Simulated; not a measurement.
# Bi2Pd2, r2SCAN: a self-consistent calculation at fixed positions

Program: an electronic-structure code (development build), plane waves with its own PAW datasets. The cell matches entry 9004224 of the Crystallography Open Database, at 1.026 times its volume per atom.

## Input

Lengths are in Å, energies in eV and positions fractional. Keys for the starting density, mixing and convergence are left out.

```yaml
crystal:
  lattice:
    - [4.26645463, 0.0, 0.0]
    - [-2.13322731, 3.69486065, 0.0]
    - [0.0, 0.0, 5.73903707]
  atoms:
    - { symbol: Bi, position: [0.33333, 0.66667, 0.25] }
    - { symbol: Bi, position: [0.66666, 0.33333, 0.75] }
    - { symbol: Pd, position: [0.0, 0.0, 0.0] }
    - { symbol: Pd, position: [0.0, 0.0, 0.5] }
kpoints:
  mp_grid: { grid: [5, 5, 3], shift: [0.0, 0.0, 0.0] }
magnetization:
  spin_polarized: false
scf:
  occupations: { method: gaussian, width: 0.1364 }
  lower_state_search: "off"
hamiltonian:
  pseudopotentials: { kind: paw }
  xc: r2scan
basis:
  ecutwfc: 500
```

## Result

- Free energy: -38794.7254 eV per cell, -9698.6814 eV per atom (its zero depends on the PAW datasets)
- Energy extrapolated to zero smearing: -38794.7045 eV per cell
- Valence electrons: 66
- k-points at the start of the run: 10
- Spin: not polarised

Electrons near each atom are the smooth valence density's integral over a sphere (radii in Å: Bi 1.40, Pd 1.40). The spheres may overlap, only waves up to 11 Å⁻¹ are summed, and the values aren't ionic charges.

| Atom | Electrons |
|---|---|
| Bi 1 | 12.85 |
| Bi 2 | 12.85 |
| Pd 3 | 17.37 |
| Pd 4 | 17.37 |

Long-wave Fourier components of the smooth valence density, as its integral over the cell times exp(-iG·r), in electrons:

| h k l | d, Å | Re | Im |
|---|---|---|---|
| 0 1 0 | 3.695 | 17.3 | 0.00 |
| 1 0 0 | 3.695 | 17.3 | 0.00 |
| 1 -1 0 | 3.695 | 17.3 | 0.00 |
| 0 1 1 | 3.107 | 14.1 | 0.00 |
| 0 1 -1 | 3.107 | -14.1 | 0.00 |
| 1 0 1 | 3.107 | -14.1 | 0.00 |
| 1 0 -1 | 3.107 | 14.1 | 0.00 |
| 1 -1 1 | 3.107 | 14.1 | 0.00 |
| 1 -1 -1 | 3.107 | -14.1 | 0.00 |
| 0 0 2 | 2.869 | 7.53 | 0.00 |
| 0 1 2 | 2.266 | 23.0 | 0.00 |
| 0 1 -2 | 2.266 | 23.0 | 0.00 |
| 1 0 2 | 2.266 | 23.0 | 0.00 |
| 1 0 -2 | 2.266 | 23.0 | 0.00 |

This state isn't known to be the ground state.
